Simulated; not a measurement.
# RhO3Ca2, r2SCAN: a self-consistent calculation at fixed positions

Program: an electronic-structure code (development build), plane waves with its own PAW datasets. The cell is disordered. It was generated, and needn't be a real material.

## Input

Lengths are in Å, energies in eV and positions fractional. Keys for the starting density, mixing and convergence are left out.

```yaml
crystal:
  lattice:
    - [4.732722, 0.114256, -0.713798]
    - [0.171546, 4.992133, 0.268237]
    - [0.179363, 0.87203, 5.361762]
  atoms:
    - { symbol: Rh, position: [0.78732, 0.782245, 0.987925] }
    - { symbol: O, position: [0.289659, 0.752129, 0.749573] }
    - { symbol: O, position: [0.368923, 0.688051, 0.416482] }
    - { symbol: Ca, position: [0.895028, 0.436922, 0.565871] }
    - { symbol: Ca, position: [0.338236, 0.295464, 0.129402] }
    - { symbol: O, position: [0.477962, 0.090852, 0.633544] }
kpoints:
  mp_grid: { grid: [4, 4, 4], shift: [0.0, 0.0, 0.0] }
magnetization:
  spin_polarized: false
scf:
  occupations: { method: fermi_dirac }
  lower_state_search: "off"
hamiltonian:
  pseudopotentials: { kind: paw }
  xc: r2scan
basis:
  ecutwfc: 500
```

## Result

- Free energy: -11757.4460 eV per cell, -1959.5743 eV per atom (its zero depends on the PAW datasets)
- Energy extrapolated to zero smearing: -11757.3367 eV per cell
- Valence electrons: 55
- k-points at the start of the run: 36
- Spin: not polarised

Electrons near each atom are the smooth valence density's integral over a sphere (radii in Å: Rh 1.40, O 0.95, Ca 1.40). The spheres may overlap, only waves up to 11 Å⁻¹ are summed, and the values aren't ionic charges.

| Atom | Electrons |
|---|---|
| Rh 1 | 15.77 |
| O 2 | 5.30 |
| O 3 | 5.35 |
| Ca 4 | 8.27 |
| Ca 5 | 8.24 |
| O 6 | 5.38 |

Long-wave Fourier components of the smooth valence density, as its integral over the cell times exp(-iG·r), in electrons:

| h k l | d, Å | Re | Im |
|---|---|---|---|
| 0 0 1 | 5.268 | 4.13 | 5.37 |
| 0 1 0 | 4.872 | -3.75 | 11.3 |
| 1 0 0 | 4.745 | -5.22 | 1.96 |
| 0 1 1 | 4.052 | 0.58 | 11.8 |
| 1 0 -1 | 3.766 | 5.32 | 6.78 |
| 1 1 0 | 3.535 | -13.4 | 3.52 |
| 1 0 1 | 3.326 | -0.58 | 9.37 |
| 1 -1 0 | 3.277 | 1.43 | -1.41 |
| 0 1 -1 | 3.238 | 9.37 | 4.21 |
| 1 -1 -1 | 3.132 | 21.0 | 9.71 |
| 1 1 1 | 3.033 | -7.23 | 12.0 |
| 1 1 -1 | 2.847 | -13.3 | 11.2 |
| 0 0 2 | 2.634 | 10.2 | -7.65 |
| 0 1 2 | 2.567 | -15.1 | 6.45 |

This state isn't known to be the ground state.
